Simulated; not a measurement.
# Se2Na2Cu2, r2SCAN +U: a self-consistent calculation at fixed positions

Program: an electronic-structure code (development build), plane waves with its own PAW datasets. The cell is strained, with displaced atoms. It was generated, and needn't be a real material. It carries a charge of +1 e.

## Input

Lengths are in Å, energies in eV and positions fractional. Keys for the starting density, mixing and convergence are left out.

```yaml
crystal:
  lattice:
    - [4.052676, -0.005061, -0.023892]
    - [-0.005061, 3.997462, -0.006131]
    - [-0.039742, -0.010199, 6.72053]
  atoms:
    - { symbol: Se, position: [0.218435, 0.202444, 0.728706] }
    - { symbol: Se, position: [0.750832, 0.711094, 0.263233] }
    - { symbol: Na, position: [0.237565, 0.263259, 0.139759] }
    - { symbol: Na, position: [0.768201, 0.769598, 0.854154] }
    - { symbol: Cu, position: [0.734227, 0.243975, 0.491267] }
    - { symbol: Cu, position: [0.23097, 0.735536, 0.502836] }
kpoints:
  mp_grid: { grid: [5, 5, 3], shift: [0.0, 0.0, 0.5] }
magnetization:
  spin_polarized: true
scf:
  occupations: { method: methfessel_paxton, width: 0.0688 }
hamiltonian:
  pseudopotentials: { kind: paw }
  xc: r2scan
  hubbard:
    projectors: all-electron-ortho-atomic
    sites:
      - { species: Cu, l: d, u_eff: 1.39 }
      - { species: Se, l: p, u_eff: 0.0 }
    v: [{ species: [Cu, Se], l: [d, p], v: 1.22, r_cut: 2.884 }]
total_charge: 1
basis:
  ecutwfc: 500
```

## Result

- Free energy: -27208.4326 eV per cell, -4534.7388 eV per atom (its zero depends on the PAW datasets)
- Energy extrapolated to zero smearing: -27208.4327 eV per cell
- Valence electrons: 87
- k-points at the start of the run: 38
- Spin: collinear, with every site's spin moment under 0.01 μB

Electrons near each atom are the smooth valence density's integral over a sphere (radii in Å: Se 1.40, Na 1.40, Cu 1.40). The spheres may overlap, only waves up to 11 Å⁻¹ are summed, and the values aren't ionic charges.

| Atom | Electrons |
|---|---|
| Se 1 | 15.06 |
| Se 2 | 15.05 |
| Na 3 | 8.31 |
| Na 4 | 8.33 |
| Cu 5 | 18.37 |
| Cu 6 | 18.38 |

Long-wave Fourier components of the smooth valence density, as the integral over the cell of the density times exp(-iG·r), in electrons:

| h k l | d, Å | Re | Im |
|---|---|---|---|
| 0 0 1 | 6.720 | -28.6 | -0.55 |
| 1 0 0 | 4.053 | 4.35 | 0.26 |
| 0 1 0 | 3.997 | 0.10 | 0.10 |
| 1 0 -1 | 3.489 | -13.4 | -2.27 |
| 1 0 1 | 3.452 | 13.7 | 2.92 |
| 0 1 -1 | 3.440 | -9.84 | -7.03 |
| 0 1 1 | 3.431 | 11.3 | 7.74 |
| 0 0 2 | 3.360 | 4.52 | -0.15 |
| 1 -1 0 | 2.849 | 5.21 | -3.85 |
| 1 1 0 | 2.842 | -4.30 | -1.05 |
| 1 -1 -1 | 2.629 | 33.8 | 1.32 |
| 1 1 -1 | 2.628 | -33.9 | -3.42 |
| 1 -1 1 | 2.618 | 32.2 | 3.17 |
| 1 1 1 | 2.608 | -31.3 | -2.50 |

This state isn't known to be the ground state.
